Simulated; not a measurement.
# NaCl6YCs2, a composed functional: a self-consistent calculation at fixed positions

Program: an electronic-structure code (development build), plane waves with its own PAW datasets. The cell is a known structure type with other elements put in, then strained and with its atoms displaced. It was generated, and needn't be a real material.

## Input

Lengths are in Å, energies in eV and positions fractional. Keys for the starting density, mixing and convergence are left out.

```yaml
crystal:
  lattice:
    - [-0.078662, 5.629957, 5.581662]
    - [5.647869, -0.079385, 5.582385]
    - [5.688181, 5.670993, -0.119697]
  atoms:
    - { symbol: Na, position: [0.504002, 0.512354, 0.491826] }
    - { symbol: Cl, position: [0.757478, 0.24208, 0.246195] }
    - { symbol: Cl, position: [0.256414, 0.756766, 0.2342] }
    - { symbol: Cl, position: [0.234791, 0.765178, 0.745234] }
    - { symbol: Cl, position: [0.760106, 0.245314, 0.747261] }
    - { symbol: Cl, position: [0.241052, 0.246325, 0.752069] }
    - { symbol: Cl, position: [0.757997, 0.757513, 0.242049] }
    - { symbol: "Y", position: [0.995426, 0.003875, 0.005009] }
    - { symbol: Cs, position: [0.252376, 0.24997, 0.250087] }
    - { symbol: Cs, position: [0.744731, 0.756437, 0.741384] }
kpoints:
  mp_grid: { grid: [2, 2, 2], shift: [0, 0, 0] }
magnetization:
  spin_polarized: false
scf:
  occupations: { method: fermi_dirac }
hamiltonian:
  pseudopotentials: { kind: paw }
  xc: { exchange: pbe, correlation: pbe, exx: { coeff: 0.164 } }
basis:
  ecutwfc: 420
```

## Result

The hybrid ran on the mesh above. Its free energy and density were then corrected to a 3×3×3 mesh, by adding the change that a PBE run showed between the two meshes.

- Free energy: -23185.4971 eV per cell, -2318.5497 eV per atom (its zero depends on the PAW datasets)
- Valence electrons: 80
- k-points at the start of the run: 8
- Spin: not polarised

Electrons near each atom are the smooth valence density's integral over a sphere (radii in Å: Na 1.40, Cl 1.28, Y 1.40, Cs 1.40). The spheres may overlap, only waves up to 11 Å⁻¹ are summed, and the values aren't ionic charges.

| Atom | Electrons |
|---|---|
| Na 1 | 8.17 |
| Cl 2 | 6.22 |
| Cl 3 | 6.22 |
| Cl 4 | 6.21 |
| Cl 5 | 6.21 |
| Cl 6 | 6.22 |
| Cl 7 | 6.23 |
| Y 8 | 8.58 |
| Cs 9 | 6.67 |
| Cs 10 | 6.67 |

Long-wave Fourier components of the smooth valence density, as its integral over the cell times exp(-iG·r), in electrons:

| h k l | d, Å | Re | Im |
|---|---|---|---|
| 0 0 1 | 6.636 | 1.19 | -0.61 |
| 0 1 0 | 6.573 | 2.77 | 0.38 |
| 1 0 0 | 6.571 | 2.04 | 0.43 |
| 1 1 1 | 6.451 | 1.95 | 0.21 |
| 0 1 1 | 5.706 | 15.4 | -0.12 |
| 1 0 1 | 5.689 | 15.4 | 0.52 |
| 1 1 0 | 5.640 | 15.4 | -1.21 |
| 1 0 -1 | 4.054 | 13.6 | -1.22 |
| 0 1 -1 | 4.049 | 13.5 | -0.89 |
| 1 -1 0 | 4.043 | 13.7 | 1.16 |
| 1 1 2 | 4.015 | 13.5 | -0.85 |
| 1 2 1 | 3.970 | 13.4 | -1.43 |
| 2 1 1 | 3.963 | 13.4 | 0.57 |
| 0 1 2 | 3.457 | -0.76 | -0.66 |

This state isn't known to be the ground state.
